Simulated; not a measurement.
# Dy4Ge8Pd4, r2SCAN: a self-consistent calculation at fixed positions

Program: an electronic-structure code (development build), plane waves with its own PAW datasets. The cell is a known structure type with other elements put in, at an estimated volume. It was generated, and needn't be a real material.

## Input

Lengths are in Å, energies in eV and positions fractional. Keys for the starting density, mixing and convergence are left out.

```yaml
crystal:
  lattice:
    - [0.0, 0.0, 8.79099]
    - [4.32691, 0.0, 0.0]
    - [2.163455, 8.255422, -4.395495]
  atoms:
    - { symbol: Dy, position: [0.711, 0.789, 0.422] }
    - { symbol: Dy, position: [0.289, 0.211, 0.578] }
    - { symbol: Ge, position: [0.577, 0.423, 0.154] }
    - { symbol: Ge, position: [0.423, 0.577, 0.846] }
    - { symbol: Dy, position: [0.29, 0.0, 0.0] }
    - { symbol: Dy, position: [0.71, 0.0, 0.0] }
    - { symbol: Ge, position: [0.651, 0.201, 0.598] }
    - { symbol: Ge, position: [0.053, 0.799, 0.402] }
    - { symbol: Ge, position: [0.349, 0.799, 0.402] }
    - { symbol: Ge, position: [0.947, 0.201, 0.598] }
    - { symbol: Pd, position: [0.378, 0.36, 0.28] }
    - { symbol: Pd, position: [0.098, 0.64, 0.72] }
    - { symbol: Pd, position: [0.622, 0.64, 0.72] }
    - { symbol: Pd, position: [0.902, 0.36, 0.28] }
    - { symbol: Ge, position: [0.078, 0.422, 0.156] }
    - { symbol: Ge, position: [0.922, 0.578, 0.844] }
kpoints:
  mp_grid: { grid: [3, 4, 2], shift: [0.5, 0.0, 0.5] }
magnetization:
  spin_polarized: false
scf:
  occupations: { method: fermi_dirac }
hamiltonian:
  pseudopotentials: { kind: paw }
  xc: r2scan
basis:
  ecutwfc: 500
```

## Result

- Free energy: -104831.6045 eV per cell, -6551.9753 eV per atom (its zero depends on the PAW datasets)
- Energy extrapolated to zero smearing: -104830.9766 eV per cell
- Valence electrons: 264
- k-points at the start of the run: 12 (the crystal's symmetry wasn't imposed)
- Spin: not polarised

Electrons near each atom are the smooth valence density's integral over a sphere (radii in Å: Dy 1.40, Ge 1.40, Pd 1.40). The spheres may overlap, only waves up to 11 Å⁻¹ are summed, and the values aren't ionic charges.

| Atom | Electrons |
|---|---|
| Dy 1 | 17.86 |
| Dy 2 | 17.86 |
| Ge 3 | 13.19 |
| Ge 4 | 13.18 |
| Dy 5 | 17.76 |
| Dy 6 | 17.76 |
| Ge 7 | 13.10 |
| Ge 8 | 13.09 |
| Ge 9 | 13.09 |
| Ge 10 | 13.09 |
| Pd 11 | 17.60 |
| Pd 12 | 17.60 |
| Pd 13 | 17.60 |
| Pd 14 | 17.60 |
| Ge 15 | 13.13 |
| Ge 16 | 13.13 |

Long-wave Fourier components of the smooth valence density, as its integral over the cell times exp(-iG·r), in electrons:

| h k l | d, Å | Re | Im |
|---|---|---|---|
| 0 0 1 | 8.255 | -21.7 | 0.00 |
| 1 0 0 | 7.760 | -5.48 | 0.00 |
| 1 0 -1 | 7.760 | -5.48 | 0.00 |
| 1 0 1 | 4.665 | -13.3 | 0.00 |
| 1 0 -2 | 4.665 | -13.3 | 0.00 |
| 2 0 -1 | 4.396 | -20.7 | 0.00 |
| 0 1 0 | 4.186 | -24.9 | -0.01 |
| 0 1 1 | 4.186 | -24.9 | 0.01 |
| 0 0 2 | 4.128 | -7.15 | 0.00 |
| 1 1 0 | 3.882 | -14.6 | 0.00 |
| 1 -1 -1 | 3.882 | -14.7 | 0.00 |
| 2 0 0 | 3.880 | -6.64 | 0.00 |
| 2 0 -2 | 3.880 | -6.62 | 0.00 |
| 1 1 1 | 3.513 | -1.86 | -0.01 |

This state isn't known to be the ground state.
